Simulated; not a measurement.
# S2Ca, r2SCAN50: a self-consistent calculation at fixed positions

Program: an electronic-structure code (development build), plane waves with its own PAW datasets. The cell is a known structure type with other elements put in, at an estimated volume. It was generated, and needn't be a real material.

## Input

Lengths are in Å, energies in eV and positions fractional. Keys for the starting density, mixing and convergence are left out.

```yaml
crystal:
  lattice:
    - [0.922042, -3.419623, 0.0]
    - [0.922042, -1.585503, -3.02985]
    - [6.802265, 0.0, 0.0]
  atoms:
    - { symbol: S, position: [0.75, 0.75, 0.75] }
    - { symbol: S, position: [0.25, 0.25, 0.25] }
    - { symbol: Ca, position: [0.0, 0.0, 0.0] }
kpoints:
  mp_grid: { grid: [4, 4, 2], shift: [0, 0, 0] }
magnetization:
  spin_polarized: false
scf:
  occupations: { method: fermi_dirac, width: 0.0223 }
hamiltonian:
  pseudopotentials: { kind: paw }
  xc: r2scan50
basis:
  ecutwfc: 500
```

## Result

The hybrid ran on the mesh above. Its free energy and density were then corrected to a 6×6×3 mesh, by adding the change that an r2SCAN run showed between the two meshes.

- Free energy: -3631.2993 eV per cell, -1210.4331 eV per atom (its zero depends on the PAW datasets)
- Valence electrons: 22
- k-points at the start of the run: 14
- Spin: not polarised

Electrons near each atom are the smooth valence density's integral over a sphere (radii in Å: S 1.32, Ca 1.40). The spheres may overlap, only waves up to 11 Å⁻¹ are summed, and the values aren't ionic charges.

| Atom | Electrons |
|---|---|
| S 1 | 5.11 |
| S 2 | 5.11 |
| Ca 3 | 8.79 |

Long-wave Fourier components of the smooth valence density, as its integral over the cell times exp(-iG·r), in electrons:

| h k l | d, Å | Re | Im |
|---|---|---|---|
| 0 0 1 | 6.488 | 8.44 | 0.00 |
| 0 0 2 | 3.244 | 0.27 | 0.00 |
| 0 1 0 | 3.030 | 5.63 | 0.00 |
| 1 1 1 | 3.030 | 5.63 | 0.00 |
| 1 0 0 | 3.030 | 5.63 | 0.00 |
| 0 1 1 | 2.925 | 0.59 | 0.00 |
| 1 1 0 | 2.925 | 0.60 | 0.00 |
| 1 0 1 | 2.925 | 0.59 | 0.00 |
| 1 0 -1 | 2.595 | 8.73 | 0.00 |
| 1 1 2 | 2.595 | 8.75 | 0.00 |
| 0 1 -1 | 2.595 | 8.73 | 0.00 |
| 0 1 2 | 2.409 | 4.39 | 0.00 |
| 1 0 2 | 2.409 | 4.39 | 0.00 |
| 1 1 -1 | 2.409 | 4.39 | 0.00 |

This state isn't known to be the ground state.
